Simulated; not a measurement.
# BaNH5O2, PBE: a self-consistent calculation at fixed positions

Program: an electronic-structure code (development build), plane waves with its own PAW datasets. The system is an isolated atom, molecule or cluster in a periodic box.

## Input

Lengths are in Å, energies in eV and positions fractional. Keys for the starting density, mixing and convergence are left out.

```yaml
crystal:
  lattice:
    - [16.323265, 0.0, 0.0]
    - [0.0, 16.323265, 0.0]
    - [0.0, 0.0, 16.323265]
  atoms:
    - { symbol: Ba, position: [0.5, 0.5, 0.5] }
    - { symbol: "N", position: [0.681039179, 0.5, 0.5] }
    - { symbol: H, position: [0.703534679, 0.5, 0.558297856] }
    - { symbol: H, position: [0.703534679, 0.449512576, 0.470851072] }
    - { symbol: H, position: [0.703534679, 0.550487424, 0.470851072] }
    - { symbol: O, position: [0.415180596, 0.646911516, 0.5] }
    - { symbol: H, position: [0.402621834, 0.66866393, 0.553910783] }
    - { symbol: O, position: [0.415180596, 0.353088484, 0.5] }
    - { symbol: H, position: [0.402621834, 0.33133607, 0.553910783] }
kpoints:
  mp_grid: { grid: [1, 1, 1], shift: [0.0, 0.0, 0.0] }
magnetization:
  spin_polarized: false
scf:
  occupations: { method: fermi_dirac }
  lower_state_search: "off"
hamiltonian:
  pseudopotentials: { kind: paw }
  xc: pbe
basis:
  ecutwfc: 420
```

## Result

- Free energy: -7549.1337 eV per cell, -838.7926 eV per atom (its zero depends on the PAW datasets)
- Energy extrapolated to zero smearing: -7549.1334 eV per cell
- Valence electrons: 32
- k-points at the start of the run: 1
- Spin: not polarised

Electrons near each atom are the smooth valence density's integral over a sphere (radii in Å: Ba 1.40, N 1.02, H 0.66, O 0.95). The spheres may overlap, only waves up to 11 Å⁻¹ are summed, and the values aren't ionic charges.

| Atom | Electrons |
|---|---|
| Ba 1 | 7.30 |
| N 2 | 5.46 |
| H 3 | 0.95 |
| H 4 | 0.95 |
| H 5 | 0.95 |
| O 6 | 5.71 |
| H 7 | 1.05 |
| O 8 | 5.71 |
| H 9 | 1.05 |

Long-wave Fourier components of the smooth valence density, as its integral over the cell times exp(-iG·r), in electrons:

| h k l | d, Å | Re | Im |
|---|---|---|---|
| 0 0 1 | 16.323 | -31.2 | 0.52 |
| 0 1 0 | 16.323 | -25.1 | 0.00 |
| 1 0 0 | 16.323 | -24.4 | -0.60 |
| 0 1 1 | 11.542 | 24.5 | -0.29 |
| 0 1 -1 | 11.542 | 24.5 | 0.29 |
| 1 0 1 | 11.542 | 24.1 | 0.17 |
| 1 0 -1 | 11.542 | 23.6 | 1.03 |
| 1 1 0 | 11.542 | 18.7 | -2.45 |
| 1 -1 0 | 11.542 | 18.7 | -2.45 |
| 1 1 1 | 9.424 | -18.4 | 2.62 |
| 1 1 -1 | 9.424 | -18.1 | 2.14 |
| 1 -1 1 | 9.424 | -18.4 | 2.62 |
| 1 -1 -1 | 9.424 | -18.1 | 2.14 |
| 0 0 2 | 8.162 | 29.1 | -0.92 |

This state isn't known to be the ground state.
